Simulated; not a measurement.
# In2O6B2, PBE: a self-consistent calculation at fixed positions

Program: an electronic-structure code (development build), plane waves with its own PAW datasets. The cell is strained, with displaced atoms. It was generated, and needn't be a real material.

## Input

Lengths are in Å, energies in eV and positions fractional. Keys for the starting density, mixing and convergence are left out.

```yaml
crystal:
  lattice:
    - [2.334303, 4.056779, -0.016079]
    - [-2.321413, 4.049337, -0.011383]
    - [-2.330722, 1.330374, 4.981988]
  atoms:
    - { symbol: In, position: [0.004344, 0.003448, 0.997332] }
    - { symbol: In, position: [0.502599, 0.999972, 0.497812] }
    - { symbol: O, position: [0.969339, 0.789793, 0.719233] }
    - { symbol: O, position: [0.243544, 0.238006, 0.753093] }
    - { symbol: O, position: [0.533673, 0.514586, 0.741029] }
    - { symbol: O, position: [0.014266, 0.233874, 0.253684] }
    - { symbol: O, position: [0.779447, 0.748336, 0.274825] }
    - { symbol: O, position: [0.441809, 0.509, 0.236628] }
    - { symbol: B, position: [0.253177, 0.503218, 0.74481] }
    - { symbol: B, position: [0.750338, 0.51029, 0.237087] }
kpoints:
  mp_grid: { grid: [5, 5, 4], shift: [0.5, 0.0, 0.0] }
magnetization:
  spin_polarized: false
scf:
  occupations: { method: fermi_dirac }
  lower_state_search: "off"
hamiltonian:
  pseudopotentials: { kind: paw }
  xc: pbe
basis:
  ecutwfc: 420
```

## Result

- Free energy: -14914.5807 eV per cell, -1491.4581 eV per atom (its zero depends on the PAW datasets)
- Energy extrapolated to zero smearing: -14914.5807 eV per cell
- Valence electrons: 68
- k-points at the start of the run: 51
- Spin: not polarised

Electrons near each atom are the smooth valence density's integral over a sphere (radii in Å: In 1.40, O 0.95, B 1.15). The spheres may overlap, only waves up to 11 Å⁻¹ are summed, and the values aren't ionic charges.

| Atom | Electrons |
|---|---|
| In 1 | 11.81 |
| In 2 | 11.93 |
| O 3 | 6.05 |
| O 4 | 6.07 |
| O 5 | 5.99 |
| O 6 | 6.09 |
| O 7 | 6.03 |
| O 8 | 5.92 |
| B 9 | 6.69 |
| B 10 | 6.33 |

Long-wave Fourier components of the smooth valence density, as the integral over the cell of the density times exp(-iG·r), in electrons:

| h k l | d, Å | Re | Im |
|---|---|---|---|
| 0 0 1 | 4.984 | -1.70 | 0.02 |
| 1 1 0 | 3.918 | -0.07 | 0.05 |
| 1 0 0 | 3.898 | 1.49 | -0.42 |
| 0 1 1 | 3.891 | -0.37 | -0.74 |
| 1 0 -1 | 3.564 | 7.13 | -0.59 |
| 1 1 1 | 3.553 | 9.35 | -0.93 |
| 0 1 0 | 3.551 | 6.18 | 0.56 |
| 1 1 -1 | 2.757 | 21.4 | -1.68 |
| 0 1 2 | 2.739 | 23.4 | 1.21 |
| 1 0 1 | 2.738 | 19.6 | -2.01 |
| 0 0 2 | 2.492 | -12.3 | -0.86 |
| 1 0 -2 | 2.410 | -0.16 | 0.37 |
| 0 1 -1 | 2.404 | -0.36 | -2.31 |
| 1 1 2 | 2.399 | 1.43 | -2.49 |

This state isn't known to be the ground state.
